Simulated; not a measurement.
# La2F2Se2, r2SCAN: a self-consistent calculation at fixed positions

Program: an electronic-structure code (development build), plane waves with its own PAW datasets. The cell is a known structure type with other elements put in, at an estimated volume. It was generated, and needn't be a real material.

## Input

Lengths are in Å, energies in eV and positions fractional. Keys for the starting density, mixing and convergence are left out.

```yaml
crystal:
  lattice:
    - [4.475823, 0.0, 0.0]
    - [0.0, 4.475823, 0.0]
    - [0.0, 0.0, 6.387694]
  atoms:
    - { symbol: La, position: [0.5, 0.0, 0.7849] }
    - { symbol: La, position: [0.0, 0.5, 0.2151] }
    - { symbol: F, position: [0.0, 0.0, 0.5] }
    - { symbol: F, position: [0.5, 0.5, 0.5] }
    - { symbol: Se, position: [0.0, 0.0, 0.0] }
    - { symbol: Se, position: [0.5, 0.5, 0.0] }
kpoints:
  mp_grid: { grid: [4, 4, 3], shift: [0.0, 0.0, 0.5] }
magnetization:
  spin_polarized: false
scf:
  occupations: { method: fermi_dirac }
  lower_state_search: "off"
hamiltonian:
  pseudopotentials: { kind: paw }
  xc: r2scan
basis:
  ecutwfc: 500
```

## Result

- Free energy: -25113.8696 eV per cell, -4185.6449 eV per atom (its zero depends on the PAW datasets)
- Energy extrapolated to zero smearing: -25113.8696 eV per cell
- Valence electrons: 68
- k-points at the start of the run: 12
- Spin: not polarised

Electrons near each atom are the smooth valence density's integral over a sphere (radii in Å: La 1.40, F 0.96, Se 1.40). The spheres may overlap, only waves up to 11 Å⁻¹ are summed, and the values aren't ionic charges.

| Atom | Electrons |
|---|---|
| La 1 | 8.43 |
| La 2 | 8.43 |
| F 3 | 6.69 |
| F 4 | 6.69 |
| Se 5 | 15.67 |
| Se 6 | 15.67 |

Long-wave Fourier components of the smooth valence density, as its integral over the cell times exp(-iG·r), in electrons:

| h k l | d, Å | Re | Im |
|---|---|---|---|
| 0 0 1 | 6.388 | 19.5 | 0.00 |
| 0 1 1 | 3.666 | 0.00 | 10.5 |
| 0 1 -1 | 3.666 | 0.00 | -10.5 |
| 1 0 1 | 3.666 | 0.00 | -10.5 |
| 1 0 -1 | 3.666 | 0.00 | 10.5 |
| 0 0 2 | 3.194 | 26.4 | 0.00 |
| 1 1 0 | 3.165 | 25.5 | 0.00 |
| 1 -1 0 | 3.165 | 25.5 | 0.00 |
| 1 1 1 | 2.836 | 8.82 | 0.00 |
| 1 1 -1 | 2.836 | 8.82 | 0.00 |
| 1 -1 1 | 2.836 | 8.82 | 0.00 |
| 1 -1 -1 | 2.836 | 8.82 | 0.00 |
| 0 1 2 | 2.600 | 0.00 | 2.71 |
| 0 1 -2 | 2.600 | 0.00 | -2.71 |

This state isn't known to be the ground state.
